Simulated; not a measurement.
# Be, r2SCAN: a self-consistent calculation at fixed positions

Program: an electronic-structure code (development build), plane waves with its own PAW datasets. The cell is a known structure type with other elements put in, then strained and with its atoms displaced. It was generated, and needn't be a real material.

## Input

Lengths are in Å, energies in eV and positions fractional. Keys for the starting density, mixing and convergence are left out.

```yaml
crystal:
  lattice:
    - [-1.340843, 1.351769, 1.102579]
    - [1.345076, -1.356265, 1.113161]
    - [1.345874, 1.361297, -1.10803]
  atoms:
    - { symbol: Be, position: [0.0013, 0.017966, 0.985419] }
kpoints:
  mp_grid: { grid: [10, 10, 9], shift: [0.5, 0.0, 0.5] }
magnetization:
  spin_polarized: false
scf:
  occupations: { method: fermi_dirac, width: 0.0446 }
  lower_state_search: "off"
hamiltonian:
  pseudopotentials: { kind: paw }
  xc: r2scan
basis:
  ecutwfc: 500
```

## Result

- Free energy: -93.1801 eV per cell, -93.1801 eV per atom (its zero depends on the PAW datasets)
- Energy extrapolated to zero smearing: -93.1795 eV per cell
- Valence electrons: 2
- k-points at the start of the run: 450
- Spin: not polarised

Electrons near each atom are the smooth valence density's integral over a sphere (radii in Å: Be 1.31). The spheres may overlap, only waves up to 11 Å⁻¹ are summed, and the values aren't ionic charges.

| Atom | Electrons |
|---|---|
| Be 1 | 2.35 |

Long-wave Fourier components of the smooth valence density, as its integral over the cell times exp(-iG·r), in electrons:

| h k l | d, Å | Re | Im |
|---|---|---|---|
| 0 1 -1 | 1.720 | -0.06 | 0.01 |
| 0 1 0 | 1.714 | -0.07 | 0.01 |
| 1 0 0 | 1.713 | -0.07 | 0.00 |
| 1 0 -1 | 1.707 | -0.07 | 0.01 |
| 1 -1 1 | 1.357 | -0.04 | -0.01 |
| 1 -1 -1 | 1.345 | -0.04 | 0.00 |
| 1 1 -1 | 1.108 | -0.03 | 0.01 |
| 0 1 -2 | 1.065 | -0.02 | 0.01 |
| 1 -2 1 | 1.064 | -0.02 | -0.01 |
| 1 0 1 | 1.063 | -0.02 | 0.00 |
| 0 1 1 | 1.061 | -0.02 | 0.00 |
| 1 -2 0 | 1.060 | -0.02 | 0.00 |
| 1 0 -2 | 1.059 | -0.02 | 0.00 |
| 2 -1 0 | 1.059 | -0.02 | 0.00 |

This state isn't known to be the ground state.
